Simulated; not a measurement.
# NiO3La, RPBE +U: a self-consistent calculation at fixed positions

Program: an electronic-structure code (development build), plane waves with its own PAW datasets. The cell is a known structure type with other elements put in, then strained and with its atoms displaced. It was generated, and needn't be a real material.

## Input

Lengths are in Å, energies in eV and positions fractional. Keys for the starting density, mixing and convergence are left out.

```yaml
crystal:
  lattice:
    - [3.903695, -0.004318, -0.008942]
    - [-0.004318, 3.90978, 0.005389]
    - [-0.008942, 0.005389, 3.91286]
  atoms:
    - { symbol: Ni, position: [0.510438, 0.519831, 0.521663] }
    - { symbol: O, position: [0.508589, 0.463214, 0.00928] }
    - { symbol: O, position: [0.000489, 0.491943, 0.486052] }
    - { symbol: O, position: [0.454583, 0.052603, 0.49701] }
    - { symbol: La, position: [0.98904, 0.93887, 0.010624] }
kpoints:
  mp_grid: { grid: [5, 5, 5], shift: [0.5, 0.0, 0.5] }
magnetization:
  spin_polarized: false
scf:
  occupations: { method: fermi_dirac, width: 0.1294 }
  lower_state_search: "off"
hamiltonian:
  pseudopotentials: { kind: paw }
  xc: rpbe
  hubbard: { projectors: atomic, sites: [{ species: Ni, l: d, u_eff: 3.57 }] }
basis:
  ecutwfc: 420
```

## Result

- Free energy: -13812.7631 eV per cell, -2762.5526 eV per atom (its zero depends on the PAW datasets)
- Energy extrapolated to zero smearing: -13812.7126 eV per cell
- Valence electrons: 47
- k-points at the start of the run: 63
- Spin: not polarised

Electrons near each atom are the smooth valence density's integral over a sphere (radii in Å: Ni 1.38, O 0.95, La 1.40). The spheres may overlap, only waves up to 11 Å⁻¹ are summed, and the values aren't ionic charges.

| Atom | Electrons |
|---|---|
| Ni 1 | 18.47 |
| O 2 | 5.63 |
| O 3 | 5.65 |
| O 4 | 5.64 |
| La 5 | 8.11 |

Eigenvalues of the Hubbard occupation matrices (for one spin):

- Ni 1 3d: 0.68 0.69 0.99 0.99 0.99

Long-wave Fourier components of the smooth valence density, as the integral over the cell of the density times exp(-iG·r), in electrons:

| h k l | d, Å | Re | Im |
|---|---|---|---|
| 0 0 1 | 3.913 | -14.1 | 0.79 |
| 0 1 0 | 3.910 | -14.7 | 0.95 |
| 1 0 0 | 3.904 | -14.0 | 0.20 |
| 1 0 -1 | 2.770 | 11.9 | 2.89 |
| 0 1 1 | 2.769 | 11.8 | -1.13 |
| 1 -1 0 | 2.765 | 12.6 | -3.75 |
| 0 1 -1 | 2.762 | 12.2 | 1.72 |
| 1 1 0 | 2.759 | 11.5 | -0.23 |
| 1 0 1 | 2.757 | 11.7 | -1.22 |
| 1 -1 -1 | 2.264 | 0.66 | -2.10 |
| 1 1 -1 | 2.256 | 0.82 | 2.16 |
| 1 1 1 | 2.254 | 1.57 | 5.33 |
| 1 -1 1 | 2.253 | 0.18 | 1.12 |
| 0 0 2 | 1.956 | 19.8 | -2.68 |

This state isn't known to be the ground state. Spin polarisation was switched off, and a magnetic state may lie much lower.
